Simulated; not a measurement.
# Bi2O6Al2, r2SCAN with spin-orbit coupling: a self-consistent calculation at fixed positions

Program: an electronic-structure code (development build), plane waves with its own PAW datasets. The cell matches entry 4002369 of the Crystallography Open Database, at 1.044 times its volume per atom.

## Input

Lengths are in Å, energies in eV and positions fractional. Keys for the starting density, mixing and convergence are left out.

```yaml
crystal:
  lattice:
    - [2.726331, 4.722139, 0.0]
    - [-2.726331, 4.722139, 0.0]
    - [0.0, -3.148093, 4.528568]
  atoms:
    - { symbol: Bi, position: [0.0, 0.0, 0.0] }
    - { symbol: Bi, position: [0.5, 0.5, 0.5] }
    - { symbol: O, position: [0.4907, 0.4354, 0.8743] }
    - { symbol: O, position: [0.9482, 0.4907, 0.8743] }
    - { symbol: O, position: [0.4354, 0.9482, 0.8743] }
    - { symbol: O, position: [0.4482, 0.9354, 0.3743] }
    - { symbol: O, position: [0.9354, 0.9907, 0.3743] }
    - { symbol: O, position: [0.9907, 0.4482, 0.3743] }
    - { symbol: Al, position: [0.2222, 0.2222, 0.6666] }
    - { symbol: Al, position: [0.7222, 0.7222, 0.1666] }
kpoints:
  mp_grid: { grid: [4, 4, 4], shift: [0.0, 0.0, 0.5] }
magnetization:
  noncollinear: true
  spin_orbit: true
scf:
  occupations: { method: fermi_dirac, width: 0.1222 }
hamiltonian:
  pseudopotentials: { kind: paw_fr }
  xc: r2scan
basis:
  ecutwfc: 500
```

## Result

- Free energy: -29252.5985 eV per cell, -2925.2599 eV per atom (its zero depends on the PAW datasets)
- Energy extrapolated to zero smearing: -29252.5985 eV per cell
- Valence electrons: 72
- k-points at the start of the run: 10
- Spin: spinor wavefunctions, with every site's spin moment under 0.01 μB

Electrons near each atom are the smooth valence density's integral over a sphere (radii in Å: Bi 1.40, O 0.95, Al 1.40). The spheres may overlap, only waves up to 11 Å⁻¹ are summed, and the values aren't ionic charges.

| Atom | Electrons |
|---|---|
| Bi 1 | 12.63 |
| Bi 2 | 12.63 |
| O 3 | 5.78 |
| O 4 | 5.78 |
| O 5 | 5.78 |
| O 6 | 5.78 |
| O 7 | 5.78 |
| O 8 | 5.78 |
| Al 9 | 3.44 |
| Al 10 | 3.44 |

Long-wave Fourier components of the smooth valence density, as its integral over the cell times exp(-iG·r), in electrons:

| h k l | d, Å | Re | Im |
|---|---|---|---|
| 0 1 -1 | 3.877 | 9.69 | 6.70 |
| 1 0 -1 | 3.877 | 9.69 | 6.70 |
| 1 1 0 | 3.877 | 9.69 | -6.70 |
| 0 1 1 | 2.757 | 9.69 | -6.23 |
| 1 0 1 | 2.757 | 9.69 | -6.23 |
| 1 1 -2 | 2.757 | 9.69 | 6.23 |
| 1 2 -1 | 2.726 | 5.92 | 0.00 |
| 2 1 -1 | 2.726 | 5.92 | 0.00 |
| 1 -1 0 | 2.726 | 5.92 | 0.00 |
| 1 2 0 | 2.336 | 3.63 | -3.55 |
| 2 1 0 | 2.336 | -3.63 | 3.55 |
| 1 2 -2 | 2.336 | -3.63 | -3.55 |
| 1 -1 1 | 2.336 | 3.63 | -3.55 |
| 1 -1 -1 | 2.336 | -3.63 | -3.55 |

This state isn't known to be the ground state.
